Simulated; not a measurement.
# LaBAl2Ru2, LDA with spin-orbit coupling: a self-consistent calculation at fixed positions

Program: an electronic-structure code (development build), plane waves with its own PAW datasets. The cell is strained, with displaced atoms. It was generated, and needn't be a real material.

## Input

Lengths are in Å, energies in eV and positions fractional. Keys for the starting density, mixing and convergence are left out.

```yaml
crystal:
  lattice:
    - [4.124472, -0.02668, 0.007066]
    - [-0.02668, 4.269489, -0.01983]
    - [0.009501, -0.026663, 5.540981]
  atoms:
    - { symbol: La, position: [0.035655, 0.030139, 0.492939] }
    - { symbol: B, position: [0.987778, 0.981561, 0.993591] }
    - { symbol: Al, position: [0.50132, 0.525864, 0.232789] }
    - { symbol: Al, position: [0.520222, 0.54454, 0.755434] }
    - { symbol: Ru, position: [0.951155, 0.497128, 0.965335], spin: 2, spin_axis: [0.00171, -0.00481, 0.99999] }
    - { symbol: Ru, position: [0.5066, 0.994308, 0.977137], spin: 2, spin_axis: [0.00171, -0.00481, 0.99999] }
kpoints:
  mp_grid: { grid: [5, 4, 3], shift: [0.0, 0.5, 0.5] }
magnetization:
  noncollinear: true
  spin_orbit: true
scf:
  occupations: { method: fermi_dirac }
hamiltonian:
  pseudopotentials: { kind: paw_fr }
  xc: lda
basis:
  ecutwfc: 420
```

## Result

- Free energy: -18778.7569 eV per cell, -3129.7928 eV per atom (its zero depends on the PAW datasets)
- Energy extrapolated to zero smearing: -18778.7216 eV per cell
- Valence electrons: 52
- k-points at the start of the run: 60
- Spin: spinor wavefunctions, with every site's spin moment under 0.01 μB

Electrons near each atom are the smooth valence density's integral over a sphere (radii in Å: La 1.40, B 1.15, Al 1.40, Ru 1.40). The spheres may overlap, only waves up to 11 Å⁻¹ are summed, and the values aren't ionic charges.

| Atom | Electrons |
|---|---|
| La 1 | 8.25 |
| B 2 | 3.18 |
| Al 3 | 2.47 |
| Al 4 | 3.00 |
| Ru 5 | 15.67 |
| Ru 6 | 15.67 |

Long-wave Fourier components of the smooth valence density, as its integral over the cell times exp(-iG·r), in electrons:

| h k l | d, Å | Re | Im |
|---|---|---|---|
| 0 0 1 | 5.541 | 21.7 | 4.71 |
| 0 1 0 | 4.269 | 5.62 | -0.12 |
| 1 0 0 | 4.124 | 4.88 | 3.17 |
| 0 1 -1 | 3.397 | -2.99 | 2.30 |
| 0 1 1 | 3.366 | -3.28 | 0.40 |
| 1 0 1 | 3.314 | -4.68 | 5.32 |
| 1 0 -1 | 3.303 | -2.82 | 4.26 |
| 1 -1 0 | 2.985 | -12.5 | -2.05 |
| 1 1 0 | 2.947 | -12.8 | -4.67 |
| 0 0 2 | 2.770 | 20.4 | 6.64 |
| 1 -1 1 | 2.638 | -17.8 | -4.71 |
| 1 -1 -1 | 2.618 | -18.5 | 1.37 |
| 1 1 -1 | 2.607 | -18.3 | 1.78 |
| 1 1 1 | 2.598 | -17.0 | -4.22 |

This state isn't known to be the ground state.
